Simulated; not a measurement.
# F4Be2, a composed functional: a self-consistent calculation at fixed positions

Program: an electronic-structure code (development build), plane waves with its own PAW datasets. The cell is a known structure type with other elements put in, at an estimated volume. It was generated, and needn't be a real material.

## Input

Lengths are in Å, energies in eV and positions fractional. Keys for the starting density, mixing and convergence are left out.

```yaml
crystal:
  lattice:
    - [0.0, 0.0, 4.064975]
    - [4.05824, 0.0, 0.0]
    - [2.02912, 3.811041, -2.032488]
  atoms:
    - { symbol: F, position: [0.11811, 0.1032, 0.23622] }
    - { symbol: F, position: [0.88189, 0.8968, 0.76378] }
    - { symbol: F, position: [0.38189, 0.33942, 0.76378] }
    - { symbol: F, position: [0.61811, 0.66058, 0.23622] }
    - { symbol: Be, position: [0.25, 0.0, 0.0] }
    - { symbol: Be, position: [0.75, 0.0, 0.0] }
kpoints:
  mp_grid: { grid: [5, 5, 5], shift: [0.0, 0.0, 0.0] }
magnetization:
  spin_polarized: false
scf:
  occupations: { method: fermi_dirac, width: 0.0129 }
  lower_state_search: "off"
hamiltonian:
  pseudopotentials: { kind: paw }
  xc: { exchange: rpw86, correlation: lyp }
basis:
  ecutwfc: 420
```

## Result

- Free energy: -3461.7322 eV per cell, -576.9554 eV per atom (its zero depends on the PAW datasets)
- Energy extrapolated to zero smearing: -3461.7322 eV per cell
- Valence electrons: 32
- k-points at the start of the run: 27
- Spin: not polarised

Electrons near each atom are the smooth valence density's integral over a sphere (radii in Å: F 0.96, Be 1.31). The spheres may overlap, only waves up to 11 Å⁻¹ are summed, and the values aren't ionic charges.

| Atom | Electrons |
|---|---|
| F 1 | 6.76 |
| F 2 | 6.76 |
| F 3 | 6.76 |
| F 4 | 6.76 |
| Be 5 | 4.57 |
| Be 6 | 4.57 |

Long-wave Fourier components of the smooth valence density, as its integral over the cell times exp(-iG·r), in electrons:

| h k l | d, Å | Re | Im |
|---|---|---|---|
| 0 0 1 | 3.811 | 3.55 | 0.00 |
| 0 1 0 | 3.582 | 4.42 | 0.00 |
| 0 1 1 | 3.582 | 4.42 | 0.00 |
| 1 1 1 | 2.294 | -17.9 | 0.00 |
| 1 1 -1 | 2.294 | 17.9 | 0.00 |
| 1 -1 0 | 2.294 | 17.9 | 0.00 |
| 1 -1 -2 | 2.294 | -17.9 | 0.00 |
| 0 1 2 | 2.154 | -1.61 | 0.00 |
| 0 1 -1 | 2.154 | -1.61 | 0.00 |
| 2 0 -1 | 2.033 | 16.1 | 0.00 |
| 0 2 1 | 2.029 | -14.8 | 0.00 |
| 0 0 2 | 1.905 | -14.6 | 0.00 |
| 2 0 0 | 1.793 | 1.26 | 0.00 |
| 2 0 -2 | 1.793 | 1.26 | 0.00 |

This state isn't known to be the ground state.
